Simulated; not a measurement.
# ZrBaO3, r2SCAN with spin-orbit coupling: a self-consistent calculation at fixed positions

Program: an electronic-structure code (development build), plane waves with its own PAW datasets. The cell matches entry 1532743 of the Crystallography Open Database, at 1.038 times its volume per atom.

## Input

Lengths are in Å, energies in eV and positions fractional. Keys for the starting density, mixing and convergence are left out.

```yaml
crystal:
  lattice:
    - [4.243252, 0.0, 0.0]
    - [0.0, 4.243252, 0.0]
    - [0.0, 0.0, 4.243252]
  atoms:
    - { symbol: Zr, position: [0.0, 0.0, 0.0] }
    - { symbol: Ba, position: [0.5, 0.5, 0.5] }
    - { symbol: O, position: [0.5, 0.0, 0.0] }
    - { symbol: O, position: [0.0, 0.5, 0.0] }
    - { symbol: O, position: [0.0, 0.0, 0.5] }
kpoints:
  mp_grid: { grid: [4, 4, 4], shift: [0.0, 0.0, 0.0] }
magnetization:
  noncollinear: true
  spin_orbit: true
scf:
  occupations: { method: gaussian, width: 0.0105 }
hamiltonian:
  pseudopotentials: { kind: paw_fr }
  xc: r2scan
basis:
  ecutwfc: 500
```

## Result

- Free energy: -11856.8575 eV per cell, -2371.3715 eV per atom (its zero depends on the PAW datasets)
- Energy extrapolated to zero smearing: -11856.8575 eV per cell
- Valence electrons: 40
- k-points at the start of the run: 10
- Spin: spinor wavefunctions, with every site's spin moment under 0.01 μB

Electrons near each atom are the smooth valence density's integral over a sphere (radii in Å: Zr 1.40, Ba 1.40, O 0.95). The spheres may overlap, only waves up to 11 Å⁻¹ are summed, and the values aren't ionic charges.

| Atom | Electrons |
|---|---|
| Zr 1 | 10.27 |
| Ba 2 | 7.34 |
| O 3 | 5.74 |
| O 4 | 5.74 |
| O 5 | 5.74 |

Long-wave Fourier components of the smooth valence density, as its integral over the cell times exp(-iG·r), in electrons:

| h k l | d, Å | Re | Im |
|---|---|---|---|
| 0 0 1 | 4.243 | 7.73 | 0.00 |
| 0 1 0 | 4.243 | 7.73 | 0.00 |
| 1 0 0 | 4.243 | 7.73 | 0.00 |
| 0 1 1 | 3.000 | 4.65 | 0.00 |
| 0 1 -1 | 3.000 | 4.65 | 0.00 |
| 1 0 1 | 3.000 | 4.65 | 0.00 |
| 1 0 -1 | 3.000 | 4.65 | 0.00 |
| 1 1 0 | 3.000 | 4.65 | 0.00 |
| 1 -1 0 | 3.000 | 4.65 | 0.00 |
| 1 1 1 | 2.450 | -9.31 | 0.00 |
| 1 1 -1 | 2.450 | -9.31 | 0.00 |
| 1 -1 1 | 2.450 | -9.31 | 0.00 |
| 1 -1 -1 | 2.450 | -9.31 | 0.00 |
| 0 0 2 | 2.122 | 14.8 | 0.00 |

This state isn't known to be the ground state.
